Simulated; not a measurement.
# Gd2Zr4Ru6, r2SCAN: a self-consistent calculation at fixed positions

Program: an electronic-structure code (development build), plane waves with its own PAW datasets. The cell is disordered. It was generated, and needn't be a real material.

## Input

Lengths are in Å, energies in eV and positions fractional. Keys for the starting density, mixing and convergence are left out.

```yaml
crystal:
  lattice:
    - [5.587881, -0.865007, 0.091144]
    - [1.054415, 6.518106, -0.061502]
    - [-0.404949, 1.231531, 5.908961]
  atoms:
    - { symbol: Gd, position: [0.940066, 0.676093, 0.399216] }
    - { symbol: Gd, position: [0.881022, 0.352551, 0.821507] }
    - { symbol: Zr, position: [0.1237, 0.974163, 0.046177] }
    - { symbol: Zr, position: [0.772426, 0.774013, 0.827168] }
    - { symbol: Zr, position: [0.429288, 0.65275, 0.267571] }
    - { symbol: Zr, position: [0.468328, 0.03748, 0.383929] }
    - { symbol: Ru, position: [0.279119, 0.24048, 0.652787] }
    - { symbol: Ru, position: [0.332103, 0.726606, 0.678563] }
    - { symbol: Ru, position: [0.357131, 0.39657, 0.988604] }
    - { symbol: Ru, position: [0.557568, 0.069665, 0.96483] }
    - { symbol: Ru, position: [0.727397, 0.354432, 0.239149] }
    - { symbol: Ru, position: [0.91342, 0.076398, 0.528424] }
kpoints:
  mp_grid: { grid: [3, 3, 3], shift: [0.0, 0.0, 0.0] }
magnetization:
  spin_polarized: false
scf:
  occupations: { method: fermi_dirac }
  lower_state_search: standard
hamiltonian:
  pseudopotentials: { kind: paw }
  xc: r2scan
basis:
  ecutwfc: 500
```

## Result

- Free energy: -70795.9091 eV per cell, -5899.6591 eV per atom (its zero depends on the PAW datasets)
- Energy extrapolated to zero smearing: -70795.6590 eV per cell
- Valence electrons: 180
- k-points at the start of the run: 14
- Spin: not polarised

Electrons near each atom are the smooth valence density's integral over a sphere (radii in Å: Gd 1.40, Zr 1.40, Ru 1.40). The spheres may overlap, only waves up to 11 Å⁻¹ are summed, and the values aren't ionic charges.

| Atom | Electrons |
|---|---|
| Gd 1 | 16.25 |
| Gd 2 | 16.28 |
| Zr 3 | 10.36 |
| Zr 4 | 10.37 |
| Zr 5 | 10.38 |
| Zr 6 | 10.51 |
| Ru 7 | 15.44 |
| Ru 8 | 15.24 |
| Ru 9 | 15.47 |
| Ru 10 | 15.58 |
| Ru 11 | 15.48 |
| Ru 12 | 15.42 |

Long-wave Fourier components of the smooth valence density, as its integral over the cell times exp(-iG·r), in electrons:

| h k l | d, Å | Re | Im |
|---|---|---|---|
| 0 1 0 | 6.492 | 3.39 | -13.6 |
| 0 0 1 | 5.928 | 0.53 | 10.9 |
| 1 0 0 | 5.635 | -5.75 | 1.92 |
| 0 1 1 | 4.839 | 1.98 | -10.3 |
| 1 1 0 | 4.302 | 3.23 | 2.44 |
| 1 0 -1 | 4.268 | -30.0 | -6.19 |
| 1 -1 0 | 4.210 | -7.70 | -4.32 |
| 0 1 -1 | 4.027 | -12.6 | -18.7 |
| 1 0 1 | 3.923 | -6.32 | 6.94 |
| 1 -1 -1 | 3.770 | 19.3 | -9.61 |
| 1 1 1 | 3.580 | 2.59 | -7.50 |
| 1 1 -1 | 3.392 | -4.66 | 15.3 |
| 0 2 0 | 3.246 | -13.8 | -3.85 |
| 1 -1 1 | 3.172 | -19.2 | 3.08 |

This state isn't known to be the ground state.
